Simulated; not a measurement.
# N2CeEu, r2SCAN with spin-orbit coupling: a self-consistent calculation at fixed positions

Program: an electronic-structure code (development build), plane waves with its own PAW datasets. The cell is a known structure type with other elements put in, then strained and with its atoms displaced. It was generated, and needn't be a real material.

## Input

Lengths are in Å, energies in eV and positions fractional. Keys for the starting density, mixing and convergence are left out.

```yaml
crystal:
  lattice:
    - [1.838272, 3.121811, 0.049834]
    - [-1.789732, 3.093786, 0.021046]
    - [-1.758331, 1.089553, 5.90778]
  atoms:
    - { symbol: "N", position: [0.221439, 0.572415, 0.694898] }
    - { symbol: "N", position: [0.853127, 0.429126, 0.270788] }
    - { symbol: Ce, position: [0.535064, 0.022284, 0.476137], spin: 1, spin_axis: [0.64752, 0.16654, 0.74362] }
    - { symbol: Eu, position: [0.035058, 0.929756, 0.038602], spin: 7, spin_axis: [0.64752, 0.16654, 0.74362] }
kpoints:
  mp_grid: { grid: [6, 6, 3], shift: [0.5, 0.0, 0.5] }
magnetization:
  noncollinear: true
  spin_orbit: true
scf:
  occupations: { method: fermi_dirac }
hamiltonian:
  pseudopotentials: { kind: paw_fr }
  xc: r2scan
basis:
  ecutwfc: 500
```

## Result

- Free energy: -16112.0212 eV per cell, -4028.0053 eV per atom (its zero depends on the PAW datasets)
- Energy extrapolated to zero smearing: -16111.9736 eV per cell
- Valence electrons: 39
- k-points at the start of the run: 108
- Spin: spinor wavefunctions
- Total spin moment of the cell: about (4.5, 1.2, 5.2) μB

Electrons near each atom are the smooth valence density's integral over a sphere (radii in Å: N 1.02, Ce 1.40, Eu 1.40). The spheres may overlap, only waves up to 11 Å⁻¹ are summed, and the values aren't ionic charges. The spin moments are the program's own, under a smooth weight round each atom that overlaps its neighbours', so an atom can show some of a neighbour's spin and they needn't add up to the total.

| Atom | Electrons | Spin moment (x, y, z), μB |
|---|---|---|
| N 1 | 4.73 | -0.04, -0.01, -0.05 |
| N 2 | 4.95 | 0.01, 0.00, 0.01 |
| Ce 3 | 9.50 | 0.12, 0.03, 0.13 |
| Eu 4 | 14.91 | 4.08, 1.05, 4.68 |

Long-wave Fourier components of the smooth valence density, as its integral over the cell times exp(-iG·r), in electrons:

| h k l | d, Å | Re | Im |
|---|---|---|---|
| 0 0 1 | 5.909 | 2.62 | -4.98 |
| 1 0 0 | 3.119 | 8.01 | -1.81 |
| 0 1 1 | 3.064 | 3.46 | 1.78 |
| 1 1 0 | 3.049 | 5.50 | 3.72 |
| 0 0 2 | 2.954 | 6.62 | -4.49 |
| 1 1 1 | 2.953 | 7.15 | -0.23 |
| 1 0 -1 | 2.948 | 7.23 | 0.92 |
| 0 1 0 | 2.938 | 6.72 | 3.46 |
| 1 0 1 | 2.600 | 15.9 | -4.67 |
| 0 1 2 | 2.544 | 17.4 | 1.44 |
| 1 1 -1 | 2.517 | 15.4 | 0.13 |
| 1 1 2 | 2.363 | 6.95 | -1.82 |
| 0 1 -1 | 2.341 | 6.66 | 5.05 |
| 1 0 -2 | 2.327 | 5.23 | 3.02 |

This state isn't known to be the ground state. An open f shell has many self-consistent states, and a run often ends in a higher one.
